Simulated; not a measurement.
# K8Sb8, a composed functional: a self-consistent calculation at fixed positions

Program: an electronic-structure code (development build), plane waves with its own PAW datasets. The cell matches entry 9016016 of the Crystallography Open Database, at 0.964 times its volume per atom.

## Input

Lengths are in Å, energies in eV and positions fractional. Keys for the starting density, mixing and convergence are left out.

```yaml
crystal:
  lattice:
    - [5.51395267, 0.0, 0.0]
    - [0.0, 4.87977896, 0.0]
    - [-4.77914093, 0.0, 8.93176368]
  atoms:
    - { symbol: K, position: [0.2189, 0.399, 0.3318] }
    - { symbol: K, position: [0.7811, 0.899, 0.1682] }
    - { symbol: K, position: [0.7811, 0.601, 0.6682] }
    - { symbol: K, position: [0.2189, 0.101, 0.8318] }
    - { symbol: K, position: [0.2395, 0.6668, 0.0317] }
    - { symbol: K, position: [0.7605, 0.1668, 0.4683] }
    - { symbol: K, position: [0.7605, 0.3332, 0.9683] }
    - { symbol: K, position: [0.2395, 0.8332, 0.5317] }
    - { symbol: Sb, position: [0.32222, 0.89906, 0.28645] }
    - { symbol: Sb, position: [0.67778, 0.39906, 0.21355] }
    - { symbol: Sb, position: [0.67778, 0.10094, 0.71355] }
    - { symbol: Sb, position: [0.32222, 0.60094, 0.78645] }
    - { symbol: Sb, position: [0.31909, 0.1662, 0.12312] }
    - { symbol: Sb, position: [0.68091, 0.6662, 0.37688] }
    - { symbol: Sb, position: [0.68091, 0.8338, 0.87688] }
    - { symbol: Sb, position: [0.31909, 0.3338, 0.62312] }
kpoints:
  mp_grid: { grid: [4, 4, 2], shift: [0.5, 0.5, 0.5] }
magnetization:
  spin_polarized: false
scf:
  occupations: { method: fermi_dirac }
  lower_state_search: "off"
hamiltonian:
  pseudopotentials: { kind: paw }
  xc: { exchange: { slater: 0.78, b88: 0.22 }, correlation: lda }
basis:
  ecutwfc: 420
```

## Result

- Free energy: -63099.3528 eV per cell, -3943.7095 eV per atom (its zero depends on the PAW datasets)
- Energy extrapolated to zero smearing: -63099.3493 eV per cell
- Valence electrons: 192
- k-points at the start of the run: 8
- Spin: not polarised

Electrons near each atom are the smooth valence density's integral over a sphere (radii in Å: K 1.40, Sb 1.40). The spheres may overlap, only waves up to 11 Å⁻¹ are summed, and the values aren't ionic charges.

| Atom | Electrons |
|---|---|
| K 1 | 8.72 |
| K 2 | 8.72 |
| K 3 | 8.72 |
| K 4 | 8.72 |
| K 5 | 8.73 |
| K 6 | 8.73 |
| K 7 | 8.73 |
| K 8 | 8.73 |
| Sb 9 | 14.90 |
| Sb 10 | 14.90 |
| Sb 11 | 14.90 |
| Sb 12 | 14.90 |
| Sb 13 | 14.86 |
| Sb 14 | 14.86 |
| Sb 15 | 14.86 |
| Sb 16 | 14.86 |

Long-wave Fourier components of the smooth valence density, as its integral over the cell times exp(-iG·r), in electrons:

| h k l | d, Å | Re | Im |
|---|---|---|---|
| 1 0 0 | 4.862 | -33.9 | 0.00 |
| 1 0 -2 | 4.518 | 28.3 | 0.00 |
| 0 0 2 | 4.466 | -29.6 | 0.00 |
| 0 1 1 | 4.282 | 5.52 | 0.00 |
| 0 1 -1 | 4.282 | 5.52 | 0.00 |
| 1 1 -1 | 3.649 | 21.9 | 0.00 |
| 1 -1 -1 | 3.649 | 21.9 | 0.00 |
| 1 1 0 | 3.444 | -3.62 | 0.00 |
| 1 -1 0 | 3.444 | 3.62 | 0.00 |
| 1 1 -2 | 3.315 | -16.5 | 0.00 |
| 1 -1 -2 | 3.315 | 16.5 | 0.00 |
| 0 1 2 | 3.295 | -25.0 | 0.00 |
| 0 1 -2 | 3.295 | 25.0 | 0.00 |
| 1 1 1 | 2.904 | -21.9 | 0.00 |

This state isn't known to be the ground state.
